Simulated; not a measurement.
# Hg4I4, PBEsol: a self-consistent calculation at fixed positions

Program: an electronic-structure code (development build), plane waves with its own PAW datasets. The cell is a known structure type with other elements put in, at an estimated volume. It was generated, and needn't be a real material.

## Input

Lengths are in Å, energies in eV and positions fractional. Keys for the starting density, mixing and convergence are left out.

```yaml
crystal:
  lattice:
    - [7.131835, 0.0, 0.0]
    - [8.1e-05, 7.149786, 0.0]
    - [-0.000937, -0.001793, 7.34332]
  atoms:
    - { symbol: Hg, position: [0.25296, 0.25017, 0.25282] }
    - { symbol: Hg, position: [0.74702, 0.75017, 0.24717] }
    - { symbol: Hg, position: [0.24701, 0.74982, 0.75281] }
    - { symbol: Hg, position: [0.75296, 0.24982, 0.7472] }
    - { symbol: I, position: [0.50038, 0.49769, 0.99825] }
    - { symbol: I, position: [0.49965, 0.99769, 0.50174] }
    - { symbol: I, position: [0.99964, 0.50233, 0.49826] }
    - { symbol: I, position: [0.00039, 0.00233, 0.00175] }
kpoints:
  mp_grid: { grid: [3, 3, 3], shift: [0.5, 0.0, 0.5] }
magnetization:
  spin_polarized: false
scf:
  occupations: { method: fermi_dirac }
  lower_state_search: "off"
hamiltonian:
  pseudopotentials: { kind: paw }
  xc: pbesol
basis:
  ecutwfc: 420
```

## Result

- Free energy: -84400.6215 eV per cell, -10550.0777 eV per atom (its zero depends on the PAW datasets)
- Energy extrapolated to zero smearing: -84400.5201 eV per cell
- Valence electrons: 148
- k-points at the start of the run: 14
- Spin: not polarised

Electrons near each atom are the smooth valence density's integral over a sphere (radii in Å: Hg 1.40, I 1.40). The spheres may overlap, only waves up to 11 Å⁻¹ are summed, and the values aren't ionic charges.

| Atom | Electrons |
|---|---|
| Hg 1 | 18.45 |
| Hg 2 | 18.45 |
| Hg 3 | 18.45 |
| Hg 4 | 18.45 |
| I 5 | 15.00 |
| I 6 | 15.00 |
| I 7 | 15.00 |
| I 8 | 15.00 |

Long-wave Fourier components of the smooth valence density, as its integral over the cell times exp(-iG·r), in electrons:

| h k l | d, Å | Re | Im |
|---|---|---|---|
| 0 1 -1 | 5.123 | 0.00 | 0.38 |
| 0 1 1 | 5.122 | 0.00 | 0.37 |
| 1 0 -1 | 5.116 | 0.00 | -0.64 |
| 1 0 1 | 5.116 | 0.00 | 0.64 |
| 1 1 0 | 5.049 | 0.00 | -0.05 |
| 1 -1 0 | 5.049 | 0.00 | -0.06 |
| 1 1 -1 | 4.161 | 50.6 | -61.6 |
| 1 -1 1 | 4.161 | 50.6 | -61.6 |
| 1 -1 -1 | 4.160 | 50.5 | 61.6 |
| 1 1 1 | 4.160 | 50.5 | 61.6 |
| 0 0 2 | 3.672 | -10.7 | 0.00 |
| 0 2 0 | 3.575 | -10.7 | -0.01 |
| 2 0 0 | 3.566 | -10.6 | -0.02 |
| 0 1 -2 | 3.267 | -0.01 | 0.94 |

This state isn't known to be the ground state.
